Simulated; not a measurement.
# O2, r2SCAN: a self-consistent calculation at fixed positions

Program: an electronic-structure code (development build), plane waves with its own PAW datasets. The cell matches entry 2106877 of the Crystallography Open Database, at 0.991 times its volume per atom.

## Input

Lengths are in Å, energies in eV and positions fractional. Keys for the starting density, mixing and convergence are left out.

```yaml
crystal:
  lattice:
    - [0.0, 1.47378021, 3.3345106]
    - [2.10103527, 0.0, 3.3345106]
    - [2.10103527, 1.47378021, 0.0]
  atoms:
    - { symbol: O, position: [0.0871, 0.0871, 0.9129] }
    - { symbol: O, position: [0.9129, 0.9129, 0.0871] }
kpoints:
  mp_grid: { grid: [8, 8, 8], shift: [0.5, 0.5, 0.0] }
magnetization:
  spin_polarized: false
scf:
  occupations: { method: fermi_dirac }
  lower_state_search: "off"
hamiltonian:
  pseudopotentials: { kind: paw }
  xc: r2scan
basis:
  ecutwfc: 500
```

## Result

- Free energy: -1131.2839 eV per cell, -565.6419 eV per atom (its zero depends on the PAW datasets)
- Energy extrapolated to zero smearing: -1131.2617 eV per cell
- Valence electrons: 12
- k-points at the start of the run: 90
- Spin: not polarised

Electrons near each atom are the smooth valence density's integral over a sphere (radii in Å: O 0.95). The spheres may overlap, only waves up to 11 Å⁻¹ are summed, and the values aren't ionic charges.

| Atom | Electrons |
|---|---|
| O 1 | 6.07 |
| O 2 | 6.07 |

Long-wave Fourier components of the smooth valence density, as its integral over the cell times exp(-iG·r), in electrons:

| h k l | d, Å | Re | Im |
|---|---|---|---|
| 1 1 0 | 3.334 | 3.93 | 0.00 |
| 0 0 1 | 2.269 | 5.68 | 0.00 |
| 0 1 0 | 2.269 | 5.68 | 0.00 |
| 1 0 0 | 2.269 | 5.68 | 0.00 |
| 1 1 1 | 2.269 | 5.68 | 0.00 |
| 0 1 1 | 2.101 | 6.10 | 0.00 |
| 1 0 -1 | 1.778 | 2.18 | 0.00 |
| 1 2 1 | 1.778 | 2.18 | 0.00 |
| 2 2 0 | 1.667 | -2.86 | 0.00 |
| 1 1 -1 | 1.635 | -0.42 | 0.00 |
| 1 2 0 | 1.635 | -0.42 | 0.00 |
| 2 1 0 | 1.635 | -0.42 | 0.00 |
| 2 2 1 | 1.635 | -0.42 | 0.00 |
| 1 0 1 | 1.474 | 3.40 | 0.00 |

This state isn't known to be the ground state.
